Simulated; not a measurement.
# HgSbF6, a composed functional: a self-consistent calculation at fixed positions

Program: an electronic-structure code (development build), plane waves with its own PAW datasets. The cell is a known structure type with other elements put in, at an estimated volume, with no exact symmetry. It was generated, and needn't be a real material.

## Input

Lengths are in Å, energies in eV and positions fractional. Keys for the starting density, mixing and convergence are left out.

```yaml
crystal:
  lattice:
    - [0.03422317, 6.03905366, 0.08645048]
    - [6.13318598, 0.03422317, -0.01451743]
    - [3.09477956, 2.97068661, -4.6917718]
  atoms:
    - { symbol: Hg, position: [0.99631, 0.000824, 0.002351] }
    - { symbol: Sb, position: [0.497772, 0.492546, 0.00633] }
    - { symbol: F, position: [0.238251, 0.249737, 0.000435] }
    - { symbol: F, position: [0.247685, 0.751537, 0.999726] }
    - { symbol: F, position: [0.765209, 0.766286, 0.998604] }
    - { symbol: F, position: [0.759865, 0.249019, 0.993265] }
    - { symbol: F, position: [0.217566, 0.217783, 0.566618] }
    - { symbol: F, position: [0.794396, 0.78453, 0.431615] }
kpoints:
  mp_grid: { grid: [4, 4, 4], shift: [0.5, 0.0, 0.0] }
magnetization:
  spin_polarized: false
scf:
  occupations: { method: fermi_dirac }
  lower_state_search: "off"
hamiltonian:
  pseudopotentials: { kind: paw }
  xc: { exchange: { slater: 0.65, rpbe: 0.35 }, correlation: lyp }
basis:
  ecutwfc: 420
```

## Result

- Free energy: -24664.9406 eV per cell, -3083.1176 eV per atom (its zero depends on the PAW datasets)
- Energy extrapolated to zero smearing: -24664.9084 eV per cell
- Valence electrons: 77
- k-points at the start of the run: 32
- Spin: not polarised

Electrons near each atom are the smooth valence density's integral over a sphere (radii in Å: Hg 1.40, Sb 1.40, F 0.96). The spheres may overlap, only waves up to 11 Å⁻¹ are summed, and the values aren't ionic charges.

| Atom | Electrons |
|---|---|
| Hg 1 | 18.82 |
| Sb 2 | 12.59 |
| F 3 | 6.64 |
| F 4 | 6.64 |
| F 5 | 6.65 |
| F 6 | 6.66 |
| F 7 | 6.60 |
| F 8 | 6.61 |

Long-wave Fourier components of the smooth valence density, as its integral over the cell times exp(-iG·r), in electrons:

| h k l | d, Å | Re | Im |
|---|---|---|---|
| 0 1 1 | 5.157 | 8.53 | -0.41 |
| 1 0 0 | 5.154 | 9.51 | 0.08 |
| 0 1 0 | 5.133 | 8.28 | -0.65 |
| 1 0 1 | 5.024 | 8.36 | 0.35 |
| 0 0 1 | 4.726 | 41.0 | -0.42 |
| 1 1 1 | 4.327 | 38.8 | 0.45 |
| 1 -1 0 | 4.278 | 38.5 | 0.47 |
| 1 1 0 | 3.219 | 12.0 | 1.65 |
| 1 -1 -1 | 3.209 | 11.9 | 1.90 |
| 1 1 2 | 3.165 | 11.6 | 0.84 |
| 1 -1 1 | 3.135 | 11.4 | 0.24 |
| 0 2 1 | 3.066 | 10.4 | 0.92 |
| 2 0 1 | 3.018 | 10.3 | 0.00 |
| 1 0 -1 | 2.826 | -1.56 | 0.25 |

This state isn't known to be the ground state.
